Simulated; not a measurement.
# B6Dy2, r2SCAN: a self-consistent calculation at fixed positions

Program: an electronic-structure code (development build), plane waves with its own PAW datasets. The cell is a known structure type with other elements put in, at an estimated volume. It was generated, and needn't be a real material.

## Input

Lengths are in Å, energies in eV and positions fractional. Keys for the starting density, mixing and convergence are left out.

```yaml
crystal:
  lattice:
    - [7.22886932, 0.0, 0.0]
    - [0.0, 3.61443466, 0.0]
    - [0.0, 0.0, 3.61443466]
  atoms:
    - { symbol: B, position: [0.0, 0.5, 0.5] }
    - { symbol: B, position: [0.5, 0.5, 0.5] }
    - { symbol: B, position: [0.25, 0.0, 0.5] }
    - { symbol: B, position: [0.75, 0.0, 0.5] }
    - { symbol: B, position: [0.25, 0.5, 0.0] }
    - { symbol: B, position: [0.75, 0.5, 0.0] }
    - { symbol: Dy, position: [0.0, 0.0, 0.0], spin: 5.0 }
    - { symbol: Dy, position: [0.5, 0.0, 0.0], spin: -5.0 }
kpoints:
  mp_grid: { grid: [3, 5, 5], shift: [0.5, 0.0, 0.0] }
magnetization:
  spin_polarized: true
scf:
  occupations: { method: gaussian, width: 0.1113 }
hamiltonian:
  pseudopotentials: { kind: paw }
  xc: r2scan
basis:
  ecutwfc: 500
```

## Result

- Free energy: -22168.5620 eV per cell, -2771.0703 eV per atom (its zero depends on the PAW datasets)
- Energy extrapolated to zero smearing: -22168.5468 eV per cell
- Valence electrons: 58
- k-points at the start of the run: 12
- Spin: collinear
- Total spin moment of the cell: about 0.0 μB

Electrons near each atom are the smooth valence density's integral over a sphere (radii in Å: B 1.15, Dy 1.40). The spheres may overlap, only waves up to 11 Å⁻¹ are summed, and the values aren't ionic charges. The spin moments are the program's own, from other spheres that don't overlap.

| Atom | Electrons | Spin moment, μB |
|---|---|---|
| B 1 | 2.40 | -0.05 |
| B 2 | 2.40 | 0.05 |
| B 3 | 2.41 | 0.00 |
| B 4 | 2.41 | 0.00 |
| B 5 | 2.41 | 0.00 |
| B 6 | 2.41 | 0.00 |
| Dy 7 | 18.22 | 5.01 |
| Dy 8 | 18.22 | -5.01 |

Long-wave Fourier components of the smooth valence density, as its integral over the cell times exp(-iG·r), in electrons:

| h k l | d, Å | Re | Im |
|---|---|---|---|
| 0 0 1 | 3.614 | 25.1 | 0.00 |
| 0 1 0 | 3.614 | 25.1 | 0.00 |
| 2 0 0 | 3.614 | 25.1 | 0.00 |
| 0 1 1 | 2.556 | 20.0 | 0.00 |
| 0 1 -1 | 2.556 | 20.0 | 0.00 |
| 2 0 1 | 2.556 | 20.0 | 0.00 |
| 2 0 -1 | 2.556 | 20.0 | 0.00 |
| 2 1 0 | 2.556 | 20.0 | 0.00 |
| 2 -1 0 | 2.556 | 20.0 | 0.00 |
| 2 1 1 | 2.087 | 20.5 | 0.00 |
| 2 1 -1 | 2.087 | 20.5 | 0.00 |
| 2 -1 1 | 2.087 | 20.5 | 0.00 |
| 2 -1 -1 | 2.087 | 20.5 | 0.00 |
| 0 0 2 | 1.807 | 16.0 | 0.00 |

This state isn't known to be the ground state. An open f shell has many self-consistent states, and a run often ends in a higher one.
